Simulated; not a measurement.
# Al2Na4Gd4, LDA: a self-consistent calculation at fixed positions

Program: an electronic-structure code (development build), plane waves with its own PAW datasets. The cell is a known structure type with other elements put in, at an estimated volume. It was generated, and needn't be a real material.

## Input

Lengths are in Å, energies in eV and positions fractional. Keys for the starting density, mixing and convergence are left out.

```yaml
crystal:
  lattice:
    - [0.0, 5.770158, 0.0]
    - [5.140017, -2.885079, 0.0]
    - [2.005114, 0.0, -7.627315]
  atoms:
    - { symbol: Al, position: [0.1636, 0.0, 0.25] }
    - { symbol: Al, position: [0.8364, 0.0, 0.75] }
    - { symbol: Na, position: [0.268, 0.277, 0.5016] }
    - { symbol: Na, position: [0.991, 0.723, 0.9984] }
    - { symbol: Na, position: [0.732, 0.723, 0.4984] }
    - { symbol: Na, position: [0.009, 0.277, 0.0016] }
    - { symbol: Gd, position: [0.48513, 0.71052, 0.14741] }
    - { symbol: Gd, position: [0.77461, 0.28948, 0.35259] }
    - { symbol: Gd, position: [0.51487, 0.28948, 0.85259] }
    - { symbol: Gd, position: [0.22539, 0.71052, 0.64741] }
kpoints:
  mp_grid: { grid: [4, 4, 3], shift: [0.0, 0.5, 0.0] }
magnetization:
  spin_polarized: false
scf:
  occupations: { method: fermi_dirac }
  lower_state_search: "off"
hamiltonian:
  pseudopotentials: { kind: paw }
  xc: lda
basis:
  ecutwfc: 420
```

## Result

- Free energy: -43369.5962 eV per cell, -4336.9596 eV per atom (its zero depends on the PAW datasets)
- Energy extrapolated to zero smearing: -43367.8479 eV per cell
- Valence electrons: 114
- k-points at the start of the run: 16
- Spin: not polarised

Electrons near each atom are the smooth valence density's integral over a sphere (radii in Å: Al 1.40, Na 1.40, Gd 1.40). The spheres may overlap, only waves up to 11 Å⁻¹ are summed, and the values aren't ionic charges.

| Atom | Electrons |
|---|---|
| Al 1 | 2.03 |
| Al 2 | 2.03 |
| Na 3 | 8.68 |
| Na 4 | 8.68 |
| Na 5 | 8.68 |
| Na 6 | 8.68 |
| Gd 7 | 15.91 |
| Gd 8 | 15.91 |
| Gd 9 | 15.91 |
| Gd 10 | 15.91 |

Long-wave Fourier components of the smooth valence density, as its integral over the cell times exp(-iG·r), in electrons:

| h k l | d, Å | Re | Im |
|---|---|---|---|
| 1 0 0 | 4.991 | -8.52 | 0.00 |
| 1 -1 0 | 4.991 | -8.52 | 0.00 |
| 0 1 0 | 4.971 | -15.8 | 0.00 |
| 1 0 1 | 4.444 | 15.1 | 0.00 |
| 1 -1 -1 | 4.444 | -15.1 | 0.00 |
| 1 0 -1 | 3.951 | -17.7 | 0.00 |
| 1 -1 1 | 3.951 | 17.7 | 0.00 |
| 0 0 2 | 3.814 | 12.8 | 0.00 |
| 0 1 2 | 3.484 | 40.0 | 0.00 |
| 1 0 2 | 3.236 | -6.93 | 0.00 |
| 1 -1 -2 | 3.236 | -6.93 | 0.00 |
| 1 1 1 | 2.909 | -20.4 | 0.00 |
| 1 -2 -1 | 2.909 | 20.4 | 0.00 |
| 2 -1 0 | 2.885 | -4.31 | 0.00 |

This state isn't known to be the ground state.
